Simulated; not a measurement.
# C4Cu3Zr3, PBE: a self-consistent calculation at fixed positions

Program: an electronic-structure code (development build), plane waves with its own PAW datasets. The cell is a crystal's, with a point defect. It was generated, and needn't be a real material.

## Input

Lengths are in Å, energies in eV and positions fractional. Keys for the starting density, mixing and convergence are left out.

```yaml
crystal:
  lattice:
    - [0.065359, -0.108713, 3.677066]
    - [0.049183, -5.765249, 0.172105]
    - [5.977686, 2.885415, -1.816103]
  atoms:
    - { symbol: C, position: [0.218255, 0.717928, 0.434256] }
    - { symbol: C, position: [0.770785, 0.287929, 0.560887] }
    - { symbol: Cu, position: [0.351287, 0.152396, 0.667319] }
    - { symbol: Cu, position: [0.668996, 0.845793, 0.336275] }
    - { symbol: Cu, position: [0.336883, 0.510109, 0.6536] }
    - { symbol: C, position: [0.497983, 0.831788, 0.995044] }
    - { symbol: C, position: [0.500473, 0.149874, 0.993805] }
    - { symbol: Zr, position: [0.114662, 0.123645, 0.245145] }
    - { symbol: Zr, position: [0.871059, 0.874987, 0.752017] }
    - { symbol: Zr, position: [0.988441, 0.502523, 0.997093] }
kpoints:
  mp_grid: { grid: [5, 4, 3], shift: [0.0, 0.5, 0.5] }
magnetization:
  spin_polarized: false
scf:
  occupations: { method: gaussian, width: 0.0849 }
  lower_state_search: "off"
hamiltonian:
  pseudopotentials: { kind: paw }
  xc: pbe
basis:
  ecutwfc: 420
```

## Result

- Free energy: -33427.3287 eV per cell, -3342.7329 eV per atom (its zero depends on the PAW datasets)
- Energy extrapolated to zero smearing: -33427.3242 eV per cell
- Valence electrons: 109
- k-points at the start of the run: 30
- Spin: not polarised

Electrons near each atom are the smooth valence density's integral over a sphere (radii in Å: C 1.06, Cu 1.40, Zr 1.40). The spheres may overlap, only waves up to 11 Å⁻¹ are summed, and the values aren't ionic charges.

| Atom | Electrons |
|---|---|
| C 1 | 3.51 |
| C 2 | 3.56 |
| Cu 3 | 19.28 |
| Cu 4 | 18.94 |
| Cu 5 | 19.29 |
| C 6 | 3.65 |
| C 7 | 3.63 |
| Zr 8 | 10.08 |
| Zr 9 | 10.21 |
| Zr 10 | 9.92 |

Long-wave Fourier components of the smooth valence density, as its integral over the cell times exp(-iG·r), in electrons:

| h k l | d, Å | Re | Im |
|---|---|---|---|
| 0 0 1 | 6.032 | -17.2 | 15.0 |
| 0 1 0 | 5.227 | 8.46 | 1.65 |
| 0 1 -1 | 5.165 | -17.1 | 13.2 |
| 1 0 0 | 3.546 | -12.4 | -11.2 |
| 1 0 -1 | 3.478 | -7.67 | 15.7 |
| 0 1 1 | 3.321 | 10.7 | -12.9 |
| 0 1 -2 | 3.273 | 7.87 | -13.7 |
| 1 1 -1 | 3.181 | 18.1 | -14.4 |
| 0 0 2 | 3.016 | -17.4 | -12.8 |
| 1 -1 0 | 3.015 | 16.6 | 11.9 |
| 0 2 -1 | 2.879 | -8.24 | -11.7 |
| 1 1 0 | 2.860 | -23.6 | 13.0 |
| 1 1 -2 | 2.770 | -2.55 | 2.76 |
| 1 0 1 | 2.759 | 33.5 | -1.41 |

This state isn't known to be the ground state.
